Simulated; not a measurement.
# Li4Si2Zr, a composed functional: a self-consistent calculation at fixed positions

Program: an electronic-structure code (development build), plane waves with its own PAW datasets. The cell is a known structure type with other elements put in, then strained and with its atoms displaced. It was generated, and needn't be a real material.

## Input

Lengths are in Å, energies in eV and positions fractional. Keys for the starting density, mixing and convergence are left out.

```yaml
crystal:
  lattice:
    - [4.665978, -0.039905, 0.007451]
    - [-2.367548, 4.006741, 0.013227]
    - [-2.334944, 1.37401, 6.199025]
  atoms:
    - { symbol: Li, position: [0.842326, 0.277521, 0.349363] }
    - { symbol: Li, position: [0.191037, 0.786991, 0.644125] }
    - { symbol: Li, position: [0.901389, 0.134271, 0.732734] }
    - { symbol: Li, position: [0.030511, 0.918715, 0.196924] }
    - { symbol: Si, position: [0.57306, 0.312175, 0.923486] }
    - { symbol: Si, position: [0.372056, 0.655777, 0.116225] }
    - { symbol: Zr, position: [0.495488, 0.568482, 0.469265] }
kpoints:
  mp_grid: { grid: [3, 3, 2], shift: [0, 0, 0] }
magnetization:
  spin_polarized: false
scf:
  occupations: { method: gaussian, width: 0.1552 }
hamiltonian:
  pseudopotentials: { kind: paw }
  xc: { preset: r2scan0, exx: 0.267 }
basis:
  ecutwfc: 500
```

## Result

The hybrid ran on the mesh above. Its free energy and density were then corrected to a 5×5×3 mesh, by adding the change that an r2SCAN run showed between the two meshes.

- Free energy: -6289.3127 eV per cell, -898.4732 eV per atom (its zero depends on the PAW datasets)
- Valence electrons: 32
- k-points at the start of the run: 10
- Spin: not polarised

Electrons near each atom are the smooth valence density's integral over a sphere (radii in Å: Li 1.40, Si 1.40, Zr 1.40). The spheres may overlap, only waves up to 11 Å⁻¹ are summed, and the values aren't ionic charges.

| Atom | Electrons |
|---|---|
| Li 1 | 3.00 |
| Li 2 | 2.81 |
| Li 3 | 2.78 |
| Li 4 | 2.82 |
| Si 5 | 3.02 |
| Si 6 | 3.52 |
| Zr 7 | 10.24 |

Long-wave Fourier components of the smooth valence density, as its integral over the cell times exp(-iG·r), in electrons:

| h k l | d, Å | Re | Im |
|---|---|---|---|
| 0 0 1 | 6.197 | -7.49 | -2.54 |
| 1 -1 -1 | 3.965 | -5.52 | -1.81 |
| 1 0 0 | 3.913 | -4.79 | -0.17 |
| 0 1 0 | 3.891 | -5.29 | 2.40 |
| 1 -1 0 | 3.716 | 4.22 | 3.57 |
| 0 1 1 | 3.675 | 7.13 | -0.80 |
| 1 0 -1 | 3.663 | 3.99 | -1.01 |
| 0 0 2 | 3.099 | 1.65 | 0.46 |
| 1 -1 -2 | 3.059 | 5.47 | -0.14 |
| 1 0 1 | 3.041 | 4.12 | 0.64 |
| 0 1 -1 | 3.013 | 3.70 | -3.82 |
| 1 -1 1 | 2.739 | -2.57 | -4.51 |
| 0 1 2 | 2.730 | -2.97 | -1.21 |
| 1 0 -2 | 2.713 | -4.62 | 2.30 |

This state isn't known to be the ground state.
